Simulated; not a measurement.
# GeAg2S4Cd, LDA with spin-orbit coupling: a self-consistent calculation at fixed positions

Program: an electronic-structure code (development build), plane waves with its own PAW datasets. The cell is a known structure type with other elements put in, at an estimated volume. It was generated, and needn't be a real material.

## Input

Lengths are in Å, energies in eV and positions fractional. Keys for the starting density, mixing and convergence are left out.

```yaml
crystal:
  lattice:
    - [0.0, 5.681176, 0.0]
    - [5.681176, 0.0, 0.0]
    - [2.840588, 2.840588, -5.462209]
  atoms:
    - { symbol: Ge, position: [0.5, 0.5, 0.0] }
    - { symbol: Ag, position: [0.25, 0.75, 0.5] }
    - { symbol: Ag, position: [0.75, 0.25, 0.5] }
    - { symbol: S, position: [0.4042, 0.4042, 0.7326] }
    - { symbol: S, position: [0.5958, 0.1368, 0.2674] }
    - { symbol: S, position: [0.8632, 0.8632, 0.7326] }
    - { symbol: S, position: [0.1368, 0.5958, 0.2674] }
    - { symbol: Cd, position: [0.0, 0.0, 0.0] }
kpoints:
  mp_grid: { grid: [4, 4, 4], shift: [0.0, 0.0, 0.0] }
magnetization:
  noncollinear: true
  spin_orbit: true
scf:
  occupations: { method: gaussian, width: 0.0122 }
hamiltonian:
  pseudopotentials: { kind: paw_fr }
  xc: lda
basis:
  ecutwfc: 420
```

## Result

- Free energy: -30737.3054 eV per cell, -3842.1632 eV per atom (its zero depends on the PAW datasets)
- Energy extrapolated to zero smearing: -30737.3054 eV per cell
- Valence electrons: 96
- k-points at the start of the run: 13
- Spin: spinor wavefunctions, with every site's spin moment under 0.01 μB

Electrons near each atom are the smooth valence density's integral over a sphere (radii in Å: Ge 1.40, Ag 1.40, S 1.32, Cd 1.40). The spheres may overlap, only waves up to 11 Å⁻¹ are summed, and the values aren't ionic charges.

| Atom | Electrons |
|---|---|
| Ge 1 | 12.97 |
| Ag 2 | 18.34 |
| Ag 3 | 18.34 |
| S 4 | 5.40 |
| S 5 | 5.40 |
| S 6 | 5.40 |
| S 7 | 5.40 |
| Cd 8 | 18.65 |

Long-wave Fourier components of the smooth valence density, as its integral over the cell times exp(-iG·r), in electrons:

| h k l | d, Å | Re | Im |
|---|---|---|---|
| 0 0 1 | 5.462 | -5.65 | 0.00 |
| 0 1 0 | 5.040 | 3.63 | 0.00 |
| 0 1 1 | 5.040 | 3.63 | 0.00 |
| 1 0 0 | 5.040 | 3.63 | 0.00 |
| 1 0 1 | 5.040 | 3.63 | 0.00 |
| 1 1 1 | 4.017 | -3.02 | 0.00 |
| 1 -1 0 | 4.017 | -3.02 | 0.00 |
| 1 1 0 | 3.236 | 50.5 | 11.5 |
| 1 1 2 | 3.236 | 50.5 | -11.5 |
| 1 -1 1 | 3.236 | 50.5 | 11.5 |
| 1 -1 -1 | 3.236 | 50.5 | -11.5 |
| 0 1 2 | 3.066 | 5.15 | 0.00 |
| 0 1 -1 | 3.066 | 5.15 | 0.00 |
| 1 0 2 | 3.066 | 5.15 | 0.00 |

This state isn't known to be the ground state.
